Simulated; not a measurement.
# Ir2CB2Ce, PBE: a self-consistent calculation at fixed positions

Program: an electronic-structure code (development build), plane waves with its own PAW datasets. The cell is strained, with displaced atoms. It was generated, and needn't be a real material.

## Input

Lengths are in Å, energies in eV and positions fractional. Keys for the starting density, mixing and convergence are left out.

```yaml
crystal:
  lattice:
    - [-9.9e-05, 3.838145, 0.002379]
    - [3.831285, -9.9e-05, 0.000134]
    - [1.915413, 1.915822, -5.156377]
  atoms:
    - { symbol: Ir, position: [0.767131, 0.250314, 0.499322] }
    - { symbol: Ir, position: [0.245801, 0.726095, 0.499269] }
    - { symbol: C, position: [0.008437, 0.016229, 0.976829] }
    - { symbol: B, position: [0.134901, 0.138162, 0.723943] }
    - { symbol: B, position: [0.845152, 0.857181, 0.303059] }
    - { symbol: Ce, position: [0.516372, 0.531378, 0.000174] }
kpoints:
  mp_grid: { grid: [5, 5, 4], shift: [0.0, 0.5, 0.0] }
magnetization:
  spin_polarized: false
scf:
  occupations: { method: fermi_dirac }
  lower_state_search: "off"
hamiltonian:
  pseudopotentials: { kind: paw }
  xc: pbe
basis:
  ecutwfc: 420
```

## Result

- Free energy: -31011.5369 eV per cell, -5168.5895 eV per atom (its zero depends on the PAW datasets)
- Energy extrapolated to zero smearing: -31011.4666 eV per cell
- Valence electrons: 56
- k-points at the start of the run: 51
- Spin: not polarised

Electrons near each atom are the smooth valence density's integral over a sphere (radii in Å: Ir 1.40, C 1.06, B 1.15, Ce 1.40). The spheres may overlap, only waves up to 11 Å⁻¹ are summed, and the values aren't ionic charges.

| Atom | Electrons |
|---|---|
| Ir 1 | 16.40 |
| Ir 2 | 16.40 |
| C 3 | 4.28 |
| B 4 | 3.94 |
| B 5 | 3.34 |
| Ce 6 | 9.35 |

Long-wave Fourier components of the smooth valence density, as its integral over the cell times exp(-iG·r), in electrons:

| h k l | d, Å | Re | Im |
|---|---|---|---|
| 0 0 1 | 5.158 | -17.5 | 0.46 |
| 1 0 0 | 3.599 | 0.61 | 0.52 |
| 1 0 1 | 3.596 | -2.52 | 0.93 |
| 0 1 0 | 3.592 | -2.55 | 0.77 |
| 0 1 1 | 3.591 | 0.83 | 1.34 |
| 1 -1 0 | 2.712 | -9.48 | 2.66 |
| 1 1 1 | 2.712 | -9.55 | -1.85 |
| 0 0 2 | 2.579 | 20.1 | 1.15 |
| 1 0 -1 | 2.563 | -4.28 | -0.37 |
| 1 0 2 | 2.559 | -2.06 | 1.08 |
| 0 1 -1 | 2.559 | -1.86 | -0.03 |
| 0 1 2 | 2.559 | -4.39 | 1.31 |
| 1 1 0 | 2.401 | 19.2 | -0.71 |
| 1 -1 -1 | 2.401 | 19.3 | -1.91 |

This state isn't known to be the ground state.
